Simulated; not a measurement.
# Mo12P4, PBE: a self-consistent calculation at fixed positions

Program: an electronic-structure code (development build), plane waves with its own PAW datasets. The cell is disordered. It was generated, and needn't be a real material.

## Input

Lengths are in Å, energies in eV and positions fractional. Keys for the starting density, mixing and convergence are left out.

```yaml
crystal:
  lattice:
    - [6.007441, 0.61151, 0.247389]
    - [0.842286, 7.351781, 0.94221]
    - [0.211935, 0.811512, 5.825107]
  atoms:
    - { symbol: Mo, position: [0.144275, 0.510379, 0.359883] }
    - { symbol: Mo, position: [0.761497, 0.039637, 0.206252] }
    - { symbol: Mo, position: [0.756689, 0.1744, 0.66577] }
    - { symbol: Mo, position: [0.835893, 0.360109, 0.241494] }
    - { symbol: Mo, position: [0.250849, 0.322022, 0.886957] }
    - { symbol: Mo, position: [0.189773, 0.059656, 0.692968] }
    - { symbol: Mo, position: [0.576875, 0.890119, 0.890431] }
    - { symbol: Mo, position: [0.860393, 0.564578, 0.803905] }
    - { symbol: Mo, position: [0.68564, 0.691388, 0.310794] }
    - { symbol: Mo, position: [0.244493, 0.989996, 0.187557] }
    - { symbol: Mo, position: [0.356526, 0.641319, 0.63228] }
    - { symbol: Mo, position: [0.012736, 0.795358, 0.99359] }
    - { symbol: P, position: [0.456461, 0.55798, 0.09397] }
    - { symbol: P, position: [0.622663, 0.33993, 0.945462] }
    - { symbol: P, position: [0.384214, 0.21404, 0.354621] }
    - { symbol: P, position: [0.501149, 0.92267, 0.495731] }
kpoints:
  mp_grid: { grid: [3, 3, 3], shift: [0.0, 0.0, 0.0] }
magnetization:
  spin_polarized: false
scf:
  occupations: { method: fermi_dirac }
  lower_state_search: "off"
hamiltonian:
  pseudopotentials: { kind: paw }
  xc: pbe
basis:
  ecutwfc: 420
```

## Result

- Free energy: -62485.9806 eV per cell, -3905.3738 eV per atom (its zero depends on the PAW datasets)
- Energy extrapolated to zero smearing: -62485.7366 eV per cell
- Valence electrons: 188
- k-points at the start of the run: 14
- Spin: not polarised

Electrons near each atom are the smooth valence density's integral over a sphere (radii in Å: Mo 1.40, P 1.39). The spheres may overlap, only waves up to 11 Å⁻¹ are summed, and the values aren't ionic charges.

| Atom | Electrons |
|---|---|
| Mo 1 | 12.97 |
| Mo 2 | 13.10 |
| Mo 3 | 12.85 |
| Mo 4 | 13.14 |
| Mo 5 | 12.90 |
| Mo 6 | 13.11 |
| Mo 7 | 13.15 |
| Mo 8 | 12.81 |
| Mo 9 | 13.19 |
| Mo 10 | 12.90 |
| Mo 11 | 12.79 |
| Mo 12 | 12.94 |
| P 13 | 5.32 |
| P 14 | 5.92 |
| P 15 | 5.36 |
| P 16 | 6.08 |

Long-wave Fourier components of the smooth valence density, as its integral over the cell times exp(-iG·r), in electrons:

| h k l | d, Å | Re | Im |
|---|---|---|---|
| 0 1 0 | 7.046 | 3.83 | 4.06 |
| 1 0 0 | 5.896 | 3.28 | 4.20 |
| 0 0 1 | 5.671 | 12.6 | -1.25 |
| 0 1 1 | 5.090 | 10.9 | 4.96 |
| 1 1 0 | 5.049 | -10.6 | -7.03 |
| 1 1 1 | 4.241 | -9.15 | 7.33 |
| 1 0 1 | 4.160 | 17.1 | 0.13 |
| 1 -1 0 | 4.131 | -7.74 | 5.47 |
| 1 0 -1 | 4.018 | -5.04 | 9.14 |
| 0 1 -1 | 3.957 | 6.22 | 2.78 |
| 1 -1 -1 | 3.555 | 8.75 | -17.8 |
| 0 2 0 | 3.523 | 11.7 | -7.90 |
| 1 1 -1 | 3.429 | -7.52 | 6.41 |
| 0 2 1 | 3.402 | 6.82 | 17.0 |

This state isn't known to be the ground state.
